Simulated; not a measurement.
# SbSc, PBE: a self-consistent calculation at fixed positions

Program: an electronic-structure code (development build), plane waves with its own PAW datasets. The system is an isolated atom, molecule or cluster in a periodic box.

## Input

Lengths are in Å, energies in eV and positions fractional. Keys for the starting density, mixing and convergence are left out.

```yaml
crystal:
  lattice:
    - [9.676561, 0.0, 0.0]
    - [0.0, 8.452212, 0.0]
    - [0.0, 0.0, 7.862514]
  atoms:
    - { symbol: Sb, position: [0.284027, 0.061745, 0.855106] }
    - { symbol: Sc, position: [0.534454, 0.220925, 0.715534] }
kpoints:
  mp_grid: { grid: [1, 1, 1], shift: [0.0, 0.0, 0.0] }
magnetization:
  spin_polarized: false
scf:
  occupations: { method: fermi_dirac }
  lower_state_search: "off"
hamiltonian:
  pseudopotentials: { kind: paw }
  xc: pbe
basis:
  ecutwfc: 420
```

## Result

- Free energy: -8615.4147 eV per cell, -4307.7074 eV per atom (its zero depends on the PAW datasets)
- Energy extrapolated to zero smearing: -8615.2822 eV per cell
- Valence electrons: 26
- k-points at the start of the run: 1
- Spin: not polarised

Electrons near each atom are the smooth valence density's integral over a sphere (radii in Å: Sb 1.40, Sc 1.40). The spheres may overlap, only waves up to 11 Å⁻¹ are summed, and the values aren't ionic charges.

| Atom | Electrons |
|---|---|
| Sb 1 | 12.90 |
| Sc 2 | 9.27 |

Long-wave Fourier components of the smooth valence density, as its integral over the cell times exp(-iG·r), in electrons:

| h k l | d, Å | Re | Im |
|---|---|---|---|
| 1 0 0 | 9.677 | -12.8 | -12.0 |
| 0 1 0 | 8.452 | 14.8 | -14.9 |
| 0 0 1 | 7.862 | 6.48 | 20.3 |
| 1 1 0 | 6.366 | -7.48 | -1.74 |
| 1 -1 0 | 6.366 | -1.30 | -21.4 |
| 1 0 1 | 6.102 | 8.34 | -19.1 |
| 1 0 -1 | 6.102 | -8.21 | 2.70 |
| 0 1 1 | 5.757 | 19.3 | 9.83 |
| 0 1 -1 | 5.757 | -5.50 | -12.1 |
| 1 1 1 | 4.947 | -4.69 | -13.1 |
| 1 1 -1 | 4.947 | -3.98 | -2.35 |
| 1 -1 1 | 4.947 | 19.0 | -7.18 |
| 1 -1 -1 | 4.947 | -15.1 | -4.05 |
| 2 0 0 | 4.838 | -3.19 | 1.74 |

This state isn't known to be the ground state.
